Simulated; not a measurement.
# Ir3Zr, a composed functional: a self-consistent calculation at fixed positions

Program: an electronic-structure code (development build), plane waves with its own PAW datasets. The cell is a known structure type with other elements put in, at an estimated volume. It was generated, and needn't be a real material.

## Input

Lengths are in Å, energies in eV and positions fractional. Keys for the starting density, mixing and convergence are left out.

```yaml
crystal:
  lattice:
    - [3.84901066, 0.0, 0.0]
    - [0.0, 3.84901066, 0.0]
    - [0.0, 0.0, 3.84901066]
  atoms:
    - { symbol: Ir, position: [0.0, 0.5, 0.5] }
    - { symbol: Ir, position: [0.5, 0.0, 0.5] }
    - { symbol: Ir, position: [0.5, 0.5, 0.0] }
    - { symbol: Zr, position: [0.0, 0.0, 0.0] }
kpoints:
  mp_grid: { grid: [5, 5, 5], shift: [0.0, 0.0, 0.0] }
magnetization:
  spin_polarized: false
scf:
  occupations: { method: tetrahedron }
  lower_state_search: "off"
hamiltonian:
  pseudopotentials: { kind: paw }
  xc:
    exchange: { pbe: { weight: 1.0, kappa: 0.615, mu: 0.2309 } }
    correlation: lda
basis:
  ecutwfc: 420
```

## Result

- Free energy: -40334.2494 eV per cell, -10083.5623 eV per atom (its zero depends on the PAW datasets)
- Valence electrons: 63
- k-points at the start of the run: 10
- Spin: not polarised

Electrons near each atom are the smooth valence density's integral over a sphere (radii in Å: Ir 1.40, Zr 1.40). The spheres may overlap, only waves up to 11 Å⁻¹ are summed, and the values aren't ionic charges.

| Atom | Electrons |
|---|---|
| Ir 1 | 16.41 |
| Ir 2 | 16.41 |
| Ir 3 | 16.41 |
| Zr 4 | 10.66 |

Long-wave Fourier components of the smooth valence density, as its integral over the cell times exp(-iG·r), in electrons:

| h k l | d, Å | Re | Im |
|---|---|---|---|
| 0 0 1 | 3.849 | -4.50 | 0.00 |
| 0 1 0 | 3.849 | -4.50 | 0.00 |
| 1 0 0 | 3.849 | -4.50 | 0.00 |
| 0 1 1 | 2.722 | -3.73 | 0.00 |
| 0 1 -1 | 2.722 | -3.73 | 0.00 |
| 1 0 1 | 2.722 | -3.73 | 0.00 |
| 1 0 -1 | 2.722 | -3.73 | 0.00 |
| 1 1 0 | 2.722 | -3.73 | 0.00 |
| 1 -1 0 | 2.722 | -3.73 | 0.00 |
| 1 1 1 | 2.222 | 24.3 | 0.00 |
| 1 1 -1 | 2.222 | 24.3 | 0.00 |
| 1 -1 1 | 2.222 | 24.3 | 0.00 |
| 1 -1 -1 | 2.222 | 24.3 | 0.00 |
| 0 0 2 | 1.925 | 18.8 | 0.00 |

This state isn't known to be the ground state.
